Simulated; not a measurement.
# COH2, r2SCAN: a self-consistent calculation at fixed positions

Program: an electronic-structure code (development build), plane waves with its own PAW datasets. The system is an isolated atom, molecule or cluster in a periodic box.

## Input

Lengths are in Å, energies in eV and positions fractional. Keys for the starting density, mixing and convergence are left out.

```yaml
crystal:
  lattice:
    - [12.020092, 0.0, 0.0]
    - [0.0, 11.066007, 0.0]
    - [0.0, 0.0, 11.590866]
  atoms:
    - { symbol: C, position: [0.510239319, 0.49114593, 0.519196411] }
    - { symbol: O, position: [0.419745964, 0.485140381, 0.564710237] }
    - { symbol: H, position: [0.580254036, 0.455935452, 0.556717831] }
    - { symbol: H, position: [0.515520372, 0.544064548, 0.435289763] }
kpoints:
  mp_grid: { grid: [1, 1, 1], shift: [0.0, 0.0, 0.0] }
magnetization:
  spin_polarized: false
scf:
  occupations: { method: fixed }
  lower_state_search: "off"
hamiltonian:
  pseudopotentials: { kind: paw }
  xc: r2scan
basis:
  ecutwfc: 500
```

## Result

- Free energy: -850.5029 eV per cell, -212.6257 eV per atom (its zero depends on the PAW datasets)
- Valence electrons: 12
- k-points at the start of the run: 1
- Spin: not polarised

Electrons near each atom are the smooth valence density's integral over a sphere (radii in Å: C 1.06, O 0.95, H 0.66). The spheres may overlap, only waves up to 11 Å⁻¹ are summed, and the values aren't ionic charges.

| Atom | Electrons |
|---|---|
| C 1 | 5.09 |
| O 2 | 5.94 |
| H 3 | 0.97 |
| H 4 | 0.84 |

Long-wave Fourier components of the smooth valence density, as its integral over the cell times exp(-iG·r), in electrons:

| h k l | d, Å | Re | Im |
|---|---|---|---|
| 1 0 0 | 12.020 | -10.8 | -2.23 |
| 0 0 1 | 11.591 | -11.0 | 2.83 |
| 0 1 0 | 11.066 | -11.5 | -0.77 |
| 1 0 1 | 8.344 | 10.9 | -0.45 |
| 1 0 -1 | 8.344 | 8.84 | 4.39 |
| 1 1 0 | 8.141 | 10.2 | 2.83 |
| 1 -1 0 | 8.141 | 10.5 | 1.53 |
| 0 1 1 | 8.004 | 11.0 | -2.03 |
| 0 1 -1 | 8.004 | 10.1 | 3.43 |
| 1 1 1 | 6.662 | -10.7 | -0.24 |
| 1 1 -1 | 6.662 | -7.94 | -4.80 |
| 1 -1 1 | 6.662 | -10.2 | 1.07 |
| 1 -1 -1 | 6.662 | -9.01 | -3.73 |
| 2 0 0 | 6.010 | 7.59 | 3.56 |

This state isn't known to be the ground state.
